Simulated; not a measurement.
# SrSnAg2S4, a composed functional: a self-consistent calculation at fixed positions

Program: an electronic-structure code (development build), plane waves with its own PAW datasets. The cell is a known structure type with other elements put in, then strained and with its atoms displaced. It was generated, and needn't be a real material.

## Input

Lengths are in Å, energies in eV and positions fractional. Keys for the starting density, mixing and convergence are left out.

```yaml
crystal:
  lattice:
    - [-3.587202, 4.053811, 3.428123]
    - [3.60906, -4.017658, 3.408037]
    - [3.529185, 3.966717, -3.385309]
  atoms:
    - { symbol: Sr, position: [0.997625, 0.003385, 0.00793] }
    - { symbol: Sn, position: [0.502007, 0.001074, 0.494009] }
    - { symbol: Ag, position: [0.21007, 0.496987, 0.679676] }
    - { symbol: Ag, position: [0.804476, 0.501761, 0.275895] }
    - { symbol: S, position: [0.536098, 0.402499, 0.537954] }
    - { symbol: S, position: [0.866035, 0.028356, 0.481118] }
    - { symbol: S, position: [0.461594, 0.992556, 0.823996] }
    - { symbol: S, position: [0.134703, 0.618022, 0.136068] }
kpoints:
  mp_grid: { grid: [4, 4, 4], shift: [0.5, 0.0, 0.0] }
magnetization:
  spin_polarized: false
scf:
  occupations: { method: fermi_dirac }
  lower_state_search: "off"
hamiltonian:
  pseudopotentials: { kind: paw }
  xc: { exchange: { rpw86: 0.63, b88: 0.37 }, correlation: lda }
basis:
  ecutwfc: 420
```

## Result

- Free energy: -28816.4158 eV per cell, -3602.0520 eV per atom (its zero depends on the PAW datasets)
- Energy extrapolated to zero smearing: -28816.4156 eV per cell
- Valence electrons: 86
- k-points at the start of the run: 32
- Spin: not polarised

Electrons near each atom are the smooth valence density's integral over a sphere (radii in Å: Sr 1.40, Sn 1.40, Ag 1.40, S 1.32). The spheres may overlap, only waves up to 11 Å⁻¹ are summed, and the values aren't ionic charges.

| Atom | Electrons |
|---|---|
| Sr 1 | 7.91 |
| Sn 2 | 12.75 |
| Ag 3 | 18.07 |
| Ag 4 | 18.02 |
| S 5 | 5.42 |
| S 6 | 5.52 |
| S 7 | 5.59 |
| S 8 | 5.49 |

Long-wave Fourier components of the smooth valence density, as its integral over the cell times exp(-iG·r), in electrons:

| h k l | d, Å | Re | Im |
|---|---|---|---|
| 1 -1 0 | 5.370 | -16.9 | 0.86 |
| 0 0 1 | 5.294 | -17.8 | -0.93 |
| 1 0 0 | 5.230 | 2.68 | -0.26 |
| 0 1 -1 | 5.175 | 1.44 | -0.27 |
| 0 1 0 | 4.953 | -12.4 | -0.48 |
| 1 0 -1 | 4.921 | -11.1 | 6.38 |
| 1 -1 1 | 4.010 | -15.6 | -2.68 |
| 1 -1 -1 | 3.569 | 32.7 | -5.58 |
| 1 1 -1 | 3.418 | 31.2 | -4.25 |
| 2 -1 0 | 3.136 | 33.7 | 6.97 |
| 1 -2 1 | 3.120 | 35.8 | -6.80 |
| 1 0 1 | 3.113 | 34.4 | -7.28 |
| 0 1 -2 | 3.082 | 31.6 | -14.5 |
| 1 -2 0 | 2.958 | 3.23 | 6.25 |

This state isn't known to be the ground state.
